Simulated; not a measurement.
# NdP2Ni2, r2SCAN: a self-consistent calculation at fixed positions

Program: an electronic-structure code (development build), plane waves with its own PAW datasets. The cell is disordered. It was generated, and needn't be a real material.

## Input

Lengths are in Å, energies in eV and positions fractional. Keys for the starting density, mixing and convergence are left out.

```yaml
crystal:
  lattice:
    - [4.48887, -1.143294, 0.608489]
    - [0.582883, 4.107149, 0.082675]
    - [-0.043024, -0.283794, 4.319515]
  atoms:
    - { symbol: Nd, position: [0.937298, 0.135713, 0.304273] }
    - { symbol: P, position: [0.108944, 0.537729, 0.804372] }
    - { symbol: P, position: [0.417474, 0.78673, 0.202358] }
    - { symbol: Ni, position: [0.629, 0.559701, 0.743629] }
    - { symbol: Ni, position: [0.375958, 0.027521, 0.694669] }
kpoints:
  mp_grid: { grid: [4, 5, 4], shift: [0.0, 0.5, 0.0] }
magnetization:
  spin_polarized: false
scf:
  occupations: { method: fermi_dirac }
  lower_state_search: standard
hamiltonian:
  pseudopotentials: { kind: paw }
  xc: r2scan
basis:
  ecutwfc: 500
```

## Result

- Free energy: -20554.0629 eV per cell, -4110.8126 eV per atom (its zero depends on the PAW datasets)
- Energy extrapolated to zero smearing: -20553.8820 eV per cell
- Valence electrons: 60
- k-points at the start of the run: 42
- Spin: not polarised

Electrons near each atom are the smooth valence density's integral over a sphere (radii in Å: Nd 1.40, P 1.39, Ni 1.38). The spheres may overlap, only waves up to 11 Å⁻¹ are summed, and the values aren't ionic charges.

| Atom | Electrons |
|---|---|
| Nd 1 | 11.62 |
| P 2 | 4.80 |
| P 3 | 4.71 |
| Ni 4 | 17.89 |
| Ni 5 | 17.98 |

Long-wave Fourier components of the smooth valence density, as the integral over the cell of the density times exp(-iG·r), in electrons:

| h k l | d, Å | Re | Im |
|---|---|---|---|
| 1 0 0 | 4.605 | -13.5 | 0.45 |
| 0 0 1 | 4.286 | -7.12 | 21.4 |
| 0 1 0 | 4.124 | 4.63 | -0.32 |
| 1 0 1 | 3.368 | 3.59 | -21.2 |
| 1 -1 0 | 3.236 | 3.61 | -8.33 |
| 0 1 -1 | 3.022 | 0.14 | 9.08 |
| 1 0 -1 | 2.949 | 0.12 | 22.7 |
| 1 1 0 | 2.931 | -1.00 | -23.3 |
| 0 1 1 | 2.925 | -11.9 | -3.11 |
| 1 -1 1 | 2.744 | 21.8 | 5.20 |
| 1 1 1 | 2.491 | 15.8 | -6.39 |
| 1 -1 -1 | 2.447 | -18.0 | -0.28 |
| 1 1 -1 | 2.353 | -12.4 | 12.6 |
| 2 0 0 | 2.303 | 3.13 | 2.81 |

This state isn't known to be the ground state. Spin polarisation was switched off, and a magnetic state may lie much lower.
